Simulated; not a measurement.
# Mn2Ba2O6, LDA: a self-consistent calculation at fixed positions

Program: an electronic-structure code (development build), plane waves with its own PAW datasets. The cell is a known structure type with other elements put in, at an estimated volume. It was generated, and needn't be a real material.

## Input

Lengths are in Å, energies in eV and positions fractional. Keys for the starting density, mixing and convergence are left out.

```yaml
crystal:
  lattice:
    - [3.88472061, 3.88472061, 0.0]
    - [3.88472061, -3.88472061, 0.0]
    - [0.0, 0.0, 3.88472061]
  symmetry: { detect: false, time_reversal: true }
  atoms:
    - { symbol: Mn, position: [0.0, 0.0, 0.0], spin: 4.5 }
    - { symbol: Mn, position: [0.5, 0.5, 0.0], spin: 4.5 }
    - { symbol: Ba, position: [0.0, 0.5, 0.5] }
    - { symbol: Ba, position: [0.5, 0.0, 0.5] }
    - { symbol: O, position: [0.25, 0.25, 0.0] }
    - { symbol: O, position: [0.75, 0.75, 0.0] }
    - { symbol: O, position: [0.25, 0.75, 0.0] }
    - { symbol: O, position: [0.75, 0.25, 0.0] }
    - { symbol: O, position: [0.0, 0.0, 0.5] }
    - { symbol: O, position: [0.5, 0.5, 0.5] }
kpoints:
  mp_grid: { grid: [4, 4, 5], shift: [0.5, 0.5, 0.5] }
magnetization:
  spin_polarized: true
  magnetic_field: 12.42
scf:
  occupations: { method: fermi_dirac, width: 0.1472 }
  lower_state_search: standard
hamiltonian:
  pseudopotentials: { kind: paw }
  xc: lda
basis:
  ecutwfc: 420
```

## Result

- Free energy: -22580.9406 eV per cell, -2258.0941 eV per atom (its zero depends on the PAW datasets)
- Energy extrapolated to zero smearing: -22580.8403 eV per cell
- Valence electrons: 86
- k-points at the start of the run: 40
- Spin: collinear
- Total spin moment of the cell: about 0.0 μB

Electrons near each atom are the smooth valence density's integral over a sphere (radii in Å: Mn 1.40, Ba 1.40, O 0.95). The spheres may overlap, only waves up to 11 Å⁻¹ are summed, and the values aren't ionic charges. The spin moments are the program's own, from other spheres that don't overlap.

| Atom | Electrons | Spin moment, μB |
|---|---|---|
| Mn 1 | 15.49 | 2.21 |
| Mn 2 | 15.49 | -2.21 |
| Ba 3 | 7.50 | 0.00 |
| Ba 4 | 7.50 | 0.00 |
| O 5 | 5.65 | 0.00 |
| O 6 | 5.65 | 0.00 |
| O 7 | 5.65 | 0.00 |
| O 8 | 5.65 | 0.00 |
| O 9 | 5.65 | 0.07 |
| O 10 | 5.65 | -0.07 |

Long-wave Fourier components of the smooth valence density, as its integral over the cell times exp(-iG·r), in electrons:

| h k l | d, Å | Re | Im |
|---|---|---|---|
| 1 1 0 | 3.885 | 23.1 | 0.00 |
| 0 0 1 | 3.885 | 23.1 | 0.00 |
| 1 -1 0 | 3.885 | 23.1 | 0.00 |
| 1 1 1 | 2.747 | 16.6 | 0.00 |
| 1 1 -1 | 2.747 | 16.6 | 0.00 |
| 2 0 0 | 2.747 | 16.6 | 0.00 |
| 0 2 0 | 2.747 | 16.6 | 0.00 |
| 1 -1 1 | 2.747 | 16.6 | 0.00 |
| 1 -1 -1 | 2.747 | 16.6 | 0.00 |
| 0 2 1 | 2.243 | -7.46 | 0.00 |
| 0 2 -1 | 2.243 | -7.46 | 0.00 |
| 2 0 1 | 2.243 | -7.46 | 0.00 |
| 2 0 -1 | 2.243 | -7.46 | 0.00 |
| 2 2 0 | 1.942 | 33.1 | 0.00 |

This state isn't known to be the ground state.
